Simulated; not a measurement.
# Li4F4O8, a composed functional: a self-consistent calculation at fixed positions

Program: an electronic-structure code (development build), plane waves with its own PAW datasets. The cell is a known structure type with other elements put in, then strained and with its atoms displaced. It was generated, and needn't be a real material.

## Input

Lengths are in Å, energies in eV and positions fractional. Keys for the starting density, mixing and convergence are left out.

```yaml
crystal:
  lattice:
    - [4.03981, 0.041132, -0.017436]
    - [0.041132, 4.378244, -0.048701]
    - [-0.038023, -0.106202, 9.303447]
  atoms:
    - { symbol: Li, position: [0.265917, 0.732322, 0.248744] }
    - { symbol: Li, position: [0.758329, 0.248869, 0.747595] }
    - { symbol: Li, position: [0.74938, 0.253013, 0.249179] }
    - { symbol: Li, position: [0.251855, 0.74748, 0.747908] }
    - { symbol: F, position: [0.752253, 0.750833, 0.073752] }
    - { symbol: F, position: [0.765901, 0.756583, 0.565293] }
    - { symbol: F, position: [0.237582, 0.261963, 0.435691] }
    - { symbol: F, position: [0.240732, 0.255082, 0.931722] }
    - { symbol: O, position: [0.563937, 0.563734, 0.151709] }
    - { symbol: O, position: [0.945148, 0.554913, 0.659041] }
    - { symbol: O, position: [0.926688, 0.946567, 0.158434] }
    - { symbol: O, position: [0.564878, 0.957456, 0.659493] }
    - { symbol: O, position: [0.054043, 0.420916, 0.336623] }
    - { symbol: O, position: [0.460354, 0.438275, 0.836225] }
    - { symbol: O, position: [0.446586, 0.060351, 0.339426] }
    - { symbol: O, position: [0.049317, 0.06358, 0.839688] }
kpoints:
  mp_grid: { grid: [5, 4, 2], shift: [0.0, 0.5, 0.5] }
magnetization:
  spin_polarized: false
scf:
  occupations: { method: fermi_dirac }
  lower_state_search: "off"
hamiltonian:
  pseudopotentials: { kind: paw }
  xc: { exchange: r2scan, correlation: pbe }
basis:
  ecutwfc: 500
```

## Result

- Free energy: -8573.7270 eV per cell, -535.8579 eV per atom (its zero depends on the PAW datasets)
- Energy extrapolated to zero smearing: -8573.7270 eV per cell
- Valence electrons: 88
- k-points at the start of the run: 20
- Spin: not polarised

Electrons near each atom are the smooth valence density's integral over a sphere (radii in Å: Li 1.40, F 0.96, O 0.95). The spheres may overlap, only waves up to 11 Å⁻¹ are summed, and the values aren't ionic charges.

| Atom | Electrons |
|---|---|
| Li 1 | 5.16 |
| Li 2 | 6.26 |
| Li 3 | 5.92 |
| Li 4 | 5.28 |
| F 5 | 7.03 |
| F 6 | 6.78 |
| F 7 | 6.83 |
| F 8 | 6.76 |
| O 9 | 5.84 |
| O 10 | 5.67 |
| O 11 | 5.82 |
| O 12 | 5.62 |
| O 13 | 5.80 |
| O 14 | 5.57 |
| O 15 | 5.59 |
| O 16 | 5.70 |

Long-wave Fourier components of the smooth valence density, as its integral over the cell times exp(-iG·r), in electrons:

| h k l | d, Å | Re | Im |
|---|---|---|---|
| 0 0 1 | 9.302 | -0.02 | -0.01 |
| 0 0 2 | 4.651 | -11.1 | -0.98 |
| 0 1 0 | 4.377 | -0.17 | -1.60 |
| 1 0 0 | 4.039 | 1.21 | 1.82 |
| 0 1 -1 | 3.995 | -0.74 | 0.42 |
| 0 1 1 | 3.926 | 0.24 | 0.60 |
| 1 0 -1 | 3.716 | -1.05 | 0.18 |
| 1 0 1 | 3.694 | -0.42 | 0.91 |
| 0 1 -2 | 3.224 | -28.0 | 0.95 |
| 0 1 2 | 3.152 | 27.2 | 0.33 |
| 0 0 3 | 3.100 | -0.91 | -0.74 |
| 1 0 -2 | 3.062 | -25.6 | -0.85 |
| 1 0 2 | 3.037 | 27.0 | -0.49 |
| 1 1 0 | 2.998 | -16.8 | 0.45 |

This state isn't known to be the ground state.
